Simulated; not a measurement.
# F6CoSn, r2SCAN +U: a self-consistent calculation at fixed positions

Program: an electronic-structure code (development build), plane waves with its own PAW datasets. The cell is a slab in vacuum. It was generated, and needn't be a real material.

## Input

Lengths are in Å, energies in eV and positions fractional. Keys for the starting density, mixing and convergence are left out.

```yaml
crystal:
  lattice:
    - [5.378097, 0.0, 0.0]
    - [-2.698482, 4.898299, 0.0]
    - [0.0, 0.0, 20.30082903]
  atoms:
    - { symbol: F, position: [0.836833, 0.212874, 0.41870211] }
    - { symbol: F, position: [0.679365, 0.048746, 0.55155349] }
    - { symbol: F, position: [0.198751, 0.111964, 0.51108203] }
    - { symbol: F, position: [0.290692, 0.714524, 0.44457461] }
    - { symbol: F, position: [0.824119, 0.550101, 0.54582577] }
    - { symbol: F, position: [0.28594, 0.45771, 0.58129789] }
    - { symbol: Co, position: [0.570394, 0.460984, 0.44048075] }
    - { symbol: Sn, position: [0.252197, 0.842413, 0.53818373] }
kpoints:
  mp_grid: { grid: [4, 4, 1], shift: [0.5, 0.0, 0.0] }
magnetization:
  spin_polarized: true
scf:
  occupations: { method: cold, width: 0.026 }
hamiltonian:
  pseudopotentials: { kind: paw }
  xc: r2scan
  hubbard:
    projectors: all-electron-ortho-atomic
    sites: [{ species: Co, l: d, u_eff: 5.84 }]
efield:
  axis: 3
  dipole_correction: true
  amplitude: -0.222
basis:
  ecutwfc: 500
```

## Result

- Free energy: -16022.0674 eV per cell, -2002.7584 eV per atom (its zero depends on the PAW datasets)
- Energy extrapolated to zero smearing: -16022.0674 eV per cell
- Valence electrons: 73
- k-points at the start of the run: 8
- Spin: collinear
- Total spin moment of the cell: about 3.0 μB

Electrons near each atom are the smooth valence density's integral over a sphere (radii in Å: F 0.96, Co 1.39, Sn 1.40). The spheres may overlap, only waves up to 11 Å⁻¹ are summed, and the values aren't ionic charges. The spin moments are the program's own, from other spheres that don't overlap.

| Atom | Electrons | Spin moment, μB |
|---|---|---|
| F 1 | 6.58 | -0.05 |
| F 2 | 6.65 | 0.00 |
| F 3 | 6.82 | 0.01 |
| F 4 | 6.68 | 0.00 |
| F 5 | 6.65 | 0.01 |
| F 6 | 6.59 | 0.00 |
| Co 7 | 15.13 | 2.87 |
| Sn 8 | 12.62 | 0.00 |

Eigenvalues of the Hubbard occupation matrices (spin up; spin down):

- Co 7 3d: 1.00 1.00 1.00 1.00 1.00; 0.01 0.01 0.04 1.00 1.00

Long-wave Fourier components of the smooth valence density, as the integral over the cell of the density times exp(-iG·r), in electrons:

| h k l | d, Å | Re | Im |
|---|---|---|---|
| 0 0 1 | 20.301 | -68.0 | -0.47 |
| 0 0 2 | 10.150 | 54.0 | 0.49 |
| 0 0 3 | 6.767 | -34.4 | 0.26 |
| 0 0 4 | 5.075 | 13.2 | -1.89 |
| 0 1 0 | 4.898 | -9.48 | -0.67 |
| 0 1 1 | 4.762 | 4.90 | 3.52 |
| 0 1 -1 | 4.762 | 11.2 | -3.49 |
| 1 -1 0 | 4.718 | -5.22 | -6.01 |
| 1 0 0 | 4.711 | -10.5 | -5.61 |
| 1 -1 1 | 4.596 | 3.79 | 5.22 |
| 1 -1 -1 | 4.596 | 5.84 | 8.17 |
| 1 0 1 | 4.589 | 15.0 | 8.56 |
| 1 0 -1 | 4.589 | 4.50 | 2.91 |
| 0 1 2 | 4.412 | 1.46 | -5.32 |

This state isn't known to be the ground state.
